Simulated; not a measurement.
# F6BaPb, a composed functional: a self-consistent calculation at fixed positions

Program: an electronic-structure code (development build), plane waves with its own PAW datasets. The cell matches entry 1537422 of the Crystallography Open Database, at 1.016 times its volume per atom.

## Input

Lengths are in Å, energies in eV and positions fractional. Keys for the starting density, mixing and convergence are left out.

```yaml
crystal:
  lattice:
    - [5.007017, 0.0, 0.0]
    - [-0.595453, 4.971485, 0.0]
    - [-0.595453, -0.671031, 4.925989]
  atoms:
    - { symbol: F, position: [0.272, 0.272, 0.861] }
    - { symbol: F, position: [0.861, 0.272, 0.272] }
    - { symbol: F, position: [0.272, 0.861, 0.272] }
    - { symbol: F, position: [0.728, 0.728, 0.139] }
    - { symbol: F, position: [0.728, 0.139, 0.728] }
    - { symbol: F, position: [0.139, 0.728, 0.728] }
    - { symbol: Ba, position: [0.5, 0.5, 0.5] }
    - { symbol: Pb, position: [0.0, 0.0, 0.0] }
kpoints:
  mp_grid: { grid: [2, 2, 2], shift: [0, 0, 0] }
magnetization:
  spin_polarized: false
scf:
  occupations: { method: fermi_dirac, width: 0.0974 }
hamiltonian:
  pseudopotentials: { kind: paw }
  xc:
    exchange: pbe
    correlation: pbe
    exx: { coeff: 0.32, omega: 0.304 }
basis:
  ecutwfc: 420
```

## Result

The hybrid ran on the mesh above. Its free energy and density were then corrected to a 4×4×4 mesh, by adding the change that a PBE run showed between the two meshes.

- Free energy: -22719.0026 eV per cell, -2839.8753 eV per atom (its zero depends on the PAW datasets)
- Valence electrons: 66
- k-points at the start of the run: 4
- Spin: not polarised

Electrons near each atom are the smooth valence density's integral over a sphere (radii in Å: F 0.96, Ba 1.40, Pb 1.40). The spheres may overlap, only waves up to 11 Å⁻¹ are summed, and the values aren't ionic charges.

| Atom | Electrons |
|---|---|
| F 1 | 6.76 |
| F 2 | 6.76 |
| F 3 | 6.76 |
| F 4 | 6.76 |
| F 5 | 6.76 |
| F 6 | 6.76 |
| Ba 7 | 7.35 |
| Pb 8 | 12.29 |

Long-wave Fourier components of the smooth valence density, as the integral over the cell of the density times exp(-iG·r), in electrons:

| h k l | d, Å | Re | Im |
|---|---|---|---|
| 0 0 1 | 4.926 | 8.87 | 0.00 |
| 0 1 0 | 4.926 | 8.87 | 0.00 |
| 1 0 0 | 4.926 | 8.87 | 0.00 |
| 0 1 -1 | 3.745 | 5.05 | 0.00 |
| 1 -1 0 | 3.745 | 5.05 | 0.00 |
| 1 0 -1 | 3.745 | 5.05 | 0.00 |
| 1 0 1 | 3.269 | 16.4 | 0.00 |
| 0 1 1 | 3.269 | 16.4 | 0.00 |
| 1 1 0 | 3.269 | 16.4 | 0.00 |
| 1 -1 1 | 2.981 | 13.6 | 0.00 |
| 1 1 -1 | 2.981 | 13.6 | 0.00 |
| 1 -1 -1 | 2.981 | 13.6 | 0.00 |
| 1 1 1 | 2.524 | -20.8 | 0.00 |
| 0 0 2 | 2.463 | -12.2 | 0.00 |

This state isn't known to be the ground state.
